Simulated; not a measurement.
# F6WHf, PBEsol with spin-orbit coupling: a self-consistent calculation at fixed positions

Program: an electronic-structure code (development build), plane waves with its own PAW datasets. The cell is a crystal's, with a point defect. It was generated, and needn't be a real material.

## Input

Lengths are in Å, energies in eV and positions fractional. Keys for the starting density, mixing and convergence are left out.

```yaml
crystal:
  lattice:
    - [0.010591, 4.090395, 4.07876]
    - [3.997165, 0.084431, 4.00492]
    - [4.129263, 4.148653, -0.047667]
  atoms:
    - { symbol: F, position: [0.263354, 0.223171, 0.768095] }
    - { symbol: F, position: [0.756844, 0.761515, 0.234418] }
    - { symbol: F, position: [0.745321, 0.254402, 0.243897] }
    - { symbol: F, position: [0.250332, 0.738886, 0.73818] }
    - { symbol: F, position: [0.237266, 0.769771, 0.257068] }
    - { symbol: F, position: [0.761609, 0.232268, 0.762141] }
    - { symbol: W, position: [0.475559, 0.514997, 0.516885], spin: 1, spin_axis: [0.70543, 0.70874, -0.00814] }
    - { symbol: Hf, position: [0.027861, 0.995428, 0.983477] }
kpoints:
  mp_grid: { grid: [4, 4, 4], shift: [0.5, 0.5, 0.5] }
magnetization:
  noncollinear: true
  spin_orbit: true
scf:
  occupations: { method: fermi_dirac }
hamiltonian:
  pseudopotentials: { kind: paw_fr }
  xc: pbesol
basis:
  ecutwfc: 420
```

## Result

- Free energy: -30702.0698 eV per cell, -3837.7587 eV per atom (its zero depends on the PAW datasets)
- Energy extrapolated to zero smearing: -30702.0262 eV per cell
- Valence electrons: 82
- k-points at the start of the run: 64
- Spin: spinor wavefunctions
- Total spin moment of the cell: about (0.1, 1.3, 1.5) μB

Electrons near each atom are the smooth valence density's integral over a sphere (radii in Å: F 0.96, W 1.40, Hf 1.40). The spheres may overlap, only waves up to 11 Å⁻¹ are summed, and the values aren't ionic charges. The spin moments are the program's own, under a smooth weight round each atom that overlaps its neighbours', so an atom can show some of a neighbour's spin and they needn't add up to the total.

| Atom | Electrons | Spin moment (x, y, z), μB |
|---|---|---|
| F 1 | 6.82 | 0.01, 0.07, 0.08 |
| F 2 | 6.73 | 0.00, 0.06, 0.06 |
| F 3 | 6.72 | 0.00, 0.06, 0.07 |
| F 4 | 6.88 | 0.01, 0.16, 0.18 |
| F 5 | 6.78 | 0.01, 0.08, 0.09 |
| F 6 | 6.75 | 0.00, 0.05, 0.06 |
| W 7 | 12.91 | 0.06, 0.84, 0.96 |
| Hf 8 | 24.66 | -0.01, -0.04, -0.05 |

Long-wave Fourier components of the smooth valence density, as its integral over the cell times exp(-iG·r), in electrons:

| h k l | d, Å | Re | Im |
|---|---|---|---|
| 0 0 1 | 4.787 | 12.2 | 3.17 |
| 1 1 1 | 4.713 | 9.91 | -0.47 |
| 1 0 0 | 4.697 | 11.3 | -5.10 |
| 0 1 0 | 4.584 | 13.4 | 1.57 |
| 1 0 1 | 4.075 | 41.9 | -0.28 |
| 1 1 0 | 4.064 | 41.8 | -1.78 |
| 0 1 1 | 4.055 | 41.6 | -0.49 |
| 1 1 2 | 2.926 | 13.5 | -0.63 |
| 1 0 -1 | 2.915 | 12.6 | -1.11 |
| 2 1 1 | 2.888 | 12.8 | -0.22 |
| 0 1 -1 | 2.867 | 13.6 | -2.71 |
| 1 2 1 | 2.828 | 13.0 | -3.37 |
| 1 -1 0 | 2.825 | 12.5 | -2.87 |
| 0 1 2 | 2.490 | 10.0 | 5.64 |

This state isn't known to be the ground state.
